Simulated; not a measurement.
# Cl2O2Yb2, r2SCAN0: a self-consistent calculation at fixed positions

Program: an electronic-structure code (development build), plane waves with its own PAW datasets. The cell is a known structure type with other elements put in, at an estimated volume. It was generated, and needn't be a real material.

## Input

Lengths are in Å, energies in eV and positions fractional. Keys for the starting density, mixing and convergence are left out.

```yaml
crystal:
  lattice:
    - [3.935909, 0.0, 0.0]
    - [0.0, 3.935909, 0.0]
    - [0.0, 0.0, 6.575813]
  atoms:
    - { symbol: Cl, position: [0.0, 0.5, 0.635] }
    - { symbol: Cl, position: [0.5, 0.0, 0.365] }
    - { symbol: O, position: [0.0, 0.0, 0.0] }
    - { symbol: O, position: [0.5, 0.5, 0.0] }
    - { symbol: Yb, position: [0.0, 0.5, 0.178], spin: 1.0 }
    - { symbol: Yb, position: [0.5, 0.0, 0.822], spin: 1.0 }
kpoints:
  mp_grid: { grid: [5, 5, 3], shift: [0, 0, 0] }
magnetization:
  spin_polarized: true
scf:
  occupations: { method: cold, width: 0.2559 }
hamiltonian:
  pseudopotentials: { kind: paw }
  xc: r2scan0
basis:
  ecutwfc: 500
```

## Result

- Free energy: -30918.2342 eV per cell, -5153.0390 eV per atom (its zero depends on the PAW datasets)
- Energy extrapolated to zero smearing: -30918.2342 eV per cell
- Valence electrons: 74
- k-points at the start of the run: 12
- Spin: collinear
- Total spin moment of the cell: about 2.0 μB

Electrons near each atom are the smooth valence density's integral over a sphere (radii in Å: Cl 1.28, O 0.95, Yb 1.40). The spheres may overlap, only waves up to 11 Å⁻¹ are summed, and the values aren't ionic charges. The spin moments are the program's own, from other spheres that don't overlap.

| Atom | Electrons | Spin moment, μB |
|---|---|---|
| Cl 1 | 6.29 | 0.00 |
| Cl 2 | 6.29 | 0.00 |
| O 3 | 5.78 | 0.01 |
| O 4 | 5.78 | 0.01 |
| Yb 5 | 21.78 | 0.99 |
| Yb 6 | 21.78 | 0.99 |

Long-wave Fourier components of the smooth valence density, as the integral over the cell of the density times exp(-iG·r), in electrons:

| h k l | d, Å | Re | Im |
|---|---|---|---|
| 0 0 1 | 6.576 | 22.4 | 0.00 |
| 0 1 1 | 3.377 | 0.00 | 24.9 |
| 0 1 -1 | 3.377 | 0.00 | -24.9 |
| 1 0 1 | 3.377 | 0.00 | -24.9 |
| 1 0 -1 | 3.377 | 0.00 | 24.9 |
| 0 0 2 | 3.288 | -12.2 | 0.00 |
| 1 1 0 | 2.783 | -28.5 | 0.00 |
| 1 -1 0 | 2.783 | -28.5 | 0.00 |
| 1 1 1 | 2.563 | -0.97 | 0.00 |
| 1 1 -1 | 2.563 | -0.97 | 0.00 |
| 1 -1 1 | 2.563 | -0.97 | 0.00 |
| 1 -1 -1 | 2.563 | -0.97 | 0.00 |
| 0 1 2 | 2.523 | 0.00 | 28.0 |
| 0 1 -2 | 2.523 | 0.00 | -28.0 |

This state isn't known to be the ground state.
